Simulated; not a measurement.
# O4Zr2, r2SCAN: a self-consistent calculation at fixed positions

Program: an electronic-structure code (development build), plane waves with its own PAW datasets. The cell is strained, with displaced atoms. It was generated, and needn't be a real material.

## Input

Lengths are in Å, energies in eV and positions fractional. Keys for the starting density, mixing and convergence are left out.

```yaml
crystal:
  lattice:
    - [3.60388861, 0.05995836, -0.01218921]
    - [0.05995836, 3.69287674, -0.0168579]
    - [-0.01758597, -0.02432172, 5.22044355]
  atoms:
    - { symbol: O, position: [0.00330004, 0.49269337, 0.05671553] }
    - { symbol: O, position: [0.99173694, 0.50429393, 0.54293201] }
    - { symbol: O, position: [0.4855778, 0.9995255, 0.44087179] }
    - { symbol: O, position: [0.52436704, 0.03373189, 0.97179663] }
    - { symbol: Zr, position: [0.99369864, 0.97194479, 0.03445889] }
    - { symbol: Zr, position: [0.55447259, 0.49227898, 0.49520772] }
kpoints:
  mp_grid: { grid: [5, 5, 4], shift: [0.5, 0.0, 0.5] }
magnetization:
  spin_polarized: false
scf:
  occupations: { method: gaussian, width: 0.1495 }
  lower_state_search: "off"
hamiltonian:
  pseudopotentials: { kind: paw }
  xc: r2scan
basis:
  ecutwfc: 500
```

## Result

- Free energy: -10666.5608 eV per cell, -1777.7601 eV per atom (its zero depends on the PAW datasets)
- Energy extrapolated to zero smearing: -10666.5608 eV per cell
- Valence electrons: 48
- k-points at the start of the run: 50
- Spin: not polarised

Electrons near each atom are the smooth valence density's integral over a sphere (radii in Å: O 0.95, Zr 1.40). The spheres may overlap, only waves up to 11 Å⁻¹ are summed, and the values aren't ionic charges.

| Atom | Electrons |
|---|---|
| O 1 | 6.01 |
| O 2 | 6.17 |
| O 3 | 5.95 |
| O 4 | 6.02 |
| Zr 5 | 11.76 |
| Zr 6 | 12.05 |

Long-wave Fourier components of the smooth valence density, as its integral over the cell times exp(-iG·r), in electrons:

| h k l | d, Å | Re | Im |
|---|---|---|---|
| 0 0 1 | 5.220 | -0.04 | -3.75 |
| 0 1 0 | 3.691 | -0.23 | -0.24 |
| 1 0 0 | 3.602 | 0.43 | 3.13 |
| 0 1 -1 | 3.027 | 11.7 | 1.62 |
| 0 1 1 | 3.001 | 12.2 | -1.53 |
| 1 0 -1 | 2.974 | 11.2 | -0.36 |
| 1 0 1 | 2.956 | 10.6 | -1.60 |
| 1 1 0 | 2.622 | -6.80 | 0.52 |
| 0 0 2 | 2.610 | 23.7 | -2.47 |
| 1 -1 0 | 2.537 | -7.07 | -3.13 |
| 1 1 -1 | 2.353 | 0.31 | 3.84 |
| 1 1 1 | 2.332 | -0.08 | 3.75 |
| 1 -1 1 | 2.283 | -0.05 | 1.58 |
| 1 -1 -1 | 2.280 | 0.13 | 1.67 |

This state isn't known to be the ground state.
